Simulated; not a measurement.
# EuCo2Al9, a composed functional: a self-consistent calculation at fixed positions

Program: an electronic-structure code (development build), plane waves with its own PAW datasets. The cell is strained, with displaced atoms. It was generated, and needn't be a real material.

## Input

Lengths are in Å, energies in eV and positions fractional. Keys for the starting density, mixing and convergence are left out.

```yaml
crystal:
  lattice:
    - [7.762759, -0.024958, 0.021964]
    - [-3.902994, 6.796133, -0.024184]
    - [0.010886, -0.007555, 3.812525]
  atoms:
    - { symbol: Eu, position: [0.005833, 0.01604, 0.005595] }
    - { symbol: Co, position: [0.365571, 0.704057, 0.983275] }
    - { symbol: Co, position: [0.666219, 0.32359, 0.037848] }
    - { symbol: Al, position: [0.514793, 0.979191, 0.986112] }
    - { symbol: Al, position: [0.513255, 0.494045, 0.958188] }
    - { symbol: Al, position: [0.98015, 0.489895, 0.970441] }
    - { symbol: Al, position: [0.20715, 0.416032, 0.505074] }
    - { symbol: Al, position: [0.767806, 0.211642, 0.478463] }
    - { symbol: Al, position: [0.575294, 0.771502, 0.549748] }
    - { symbol: Al, position: [0.794626, 0.568117, 0.480701] }
    - { symbol: Al, position: [0.233216, 0.79283, 0.487754] }
    - { symbol: Al, position: [0.422639, 0.20534, 0.511946] }
kpoints:
  mp_grid: { grid: [3, 3, 5], shift: [0.5, 0.0, 0.5] }
magnetization:
  spin_polarized: false
scf:
  occupations: { method: fermi_dirac }
  lower_state_search: standard
hamiltonian:
  pseudopotentials: { kind: paw }
  xc: { exchange: r2scan, correlation: pbe }
basis:
  ecutwfc: 500
```

## Result

- Free energy: -23899.2473 eV per cell, -1991.6039 eV per atom (its zero depends on the PAW datasets)
- Energy extrapolated to zero smearing: -23899.1597 eV per cell
- Valence electrons: 78
- k-points at the start of the run: 23
- Spin: not polarised

Electrons near each atom are the smooth valence density's integral over a sphere (radii in Å: Eu 1.40, Co 1.39, Al 1.40). The spheres may overlap, only waves up to 11 Å⁻¹ are summed, and the values aren't ionic charges.

| Atom | Electrons |
|---|---|
| Eu 1 | 14.65 |
| Co 2 | 17.53 |
| Co 3 | 17.59 |
| Al 4 | 3.26 |
| Al 5 | 2.48 |
| Al 6 | 2.49 |
| Al 7 | 2.11 |
| Al 8 | 2.44 |
| Al 9 | 2.48 |
| Al 10 | 2.33 |
| Al 11 | 2.26 |
| Al 12 | 2.26 |

Long-wave Fourier components of the smooth valence density, as its integral over the cell times exp(-iG·r), in electrons:

| h k l | d, Å | Re | Im |
|---|---|---|---|
| 0 1 0 | 6.784 | -1.12 | -0.54 |
| 1 -1 0 | 6.756 | -6.79 | 1.09 |
| 1 0 0 | 6.719 | -8.42 | 1.97 |
| 1 -2 0 | 3.918 | 38.0 | 4.48 |
| 1 1 0 | 3.897 | 36.8 | -7.41 |
| 2 -1 0 | 3.881 | 38.4 | -3.31 |
| 0 0 1 | 3.812 | 35.8 | -1.51 |
| 0 2 0 | 3.392 | -8.67 | 1.68 |
| 2 -2 0 | 3.378 | -0.11 | 1.58 |
| 2 0 0 | 3.360 | 2.63 | 0.89 |
| 1 -1 1 | 3.330 | -8.09 | 2.16 |
| 0 1 -1 | 3.329 | 5.08 | -0.24 |
| 1 0 1 | 3.320 | -1.30 | 1.00 |
| 0 1 1 | 3.318 | -3.81 | 0.63 |

This state isn't known to be the ground state.
